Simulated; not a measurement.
# CaVO3, a composed functional: a self-consistent calculation at fixed positions

Program: an electronic-structure code (development build), plane waves with its own PAW datasets. The cell is a known structure type with other elements put in, at an estimated volume. It was generated, and needn't be a real material.

## Input

Lengths are in Å, energies in eV and positions fractional. Keys for the starting density, mixing and convergence are left out.

```yaml
crystal:
  lattice:
    - [3.90186897, 0.0, 0.0]
    - [0.0, 3.90186897, 0.0]
    - [0.0, 0.0, 3.90186897]
  atoms:
    - { symbol: Ca, position: [0.0, 0.0, 0.0] }
    - { symbol: V, position: [0.5, 0.5, 0.5] }
    - { symbol: O, position: [0.0, 0.0, 0.5] }
    - { symbol: O, position: [0.5, 0.0, 0.0] }
    - { symbol: O, position: [0.0, 0.5, 0.0] }
kpoints:
  mp_grid: { grid: [5, 5, 5], shift: [0.5, 0.5, 0.5] }
magnetization:
  spin_polarized: false
scf:
  occupations: { method: methfessel_paxton, width: 0.0209 }
  lower_state_search: "off"
hamiltonian:
  pseudopotentials: { kind: paw }
  xc:
    exchange: { pbe: { weight: 1.0, kappa: 1.001, mu: 0.1244 } }
    correlation: lyp
basis:
  ecutwfc: 420
```

## Result

- Free energy: -6350.0827 eV per cell, -1270.0165 eV per atom (its zero depends on the PAW datasets)
- Energy extrapolated to zero smearing: -6350.0822 eV per cell
- Valence electrons: 41
- k-points at the start of the run: 10
- Spin: not polarised

Electrons near each atom are the smooth valence density's integral over a sphere (radii in Å: Ca 1.40, V 1.40, O 0.95). The spheres may overlap, only waves up to 11 Å⁻¹ are summed, and the values aren't ionic charges.

| Atom | Electrons |
|---|---|
| Ca 1 | 10.43 |
| V 2 | 11.22 |
| O 3 | 5.58 |
| O 4 | 5.58 |
| O 5 | 5.58 |

Long-wave Fourier components of the smooth valence density, as the integral over the cell of the density times exp(-iG·r), in electrons:

| h k l | d, Å | Re | Im |
|---|---|---|---|
| 0 0 1 | 3.902 | 2.62 | 0.00 |
| 0 1 0 | 3.902 | 2.62 | 0.00 |
| 1 0 0 | 3.902 | 2.62 | 0.00 |
| 0 1 1 | 2.759 | 8.85 | 0.00 |
| 0 1 -1 | 2.759 | 8.85 | 0.00 |
| 1 0 1 | 2.759 | 8.85 | 0.00 |
| 1 0 -1 | 2.759 | 8.85 | 0.00 |
| 1 1 0 | 2.759 | 8.85 | 0.00 |
| 1 -1 0 | 2.759 | 8.85 | 0.00 |
| 1 1 1 | 2.253 | -12.6 | 0.00 |
| 1 1 -1 | 2.253 | -12.6 | 0.00 |
| 1 -1 1 | 2.253 | -12.6 | 0.00 |
| 1 -1 -1 | 2.253 | -12.6 | 0.00 |
| 0 0 2 | 1.951 | 17.8 | 0.00 |

This state isn't known to be the ground state.
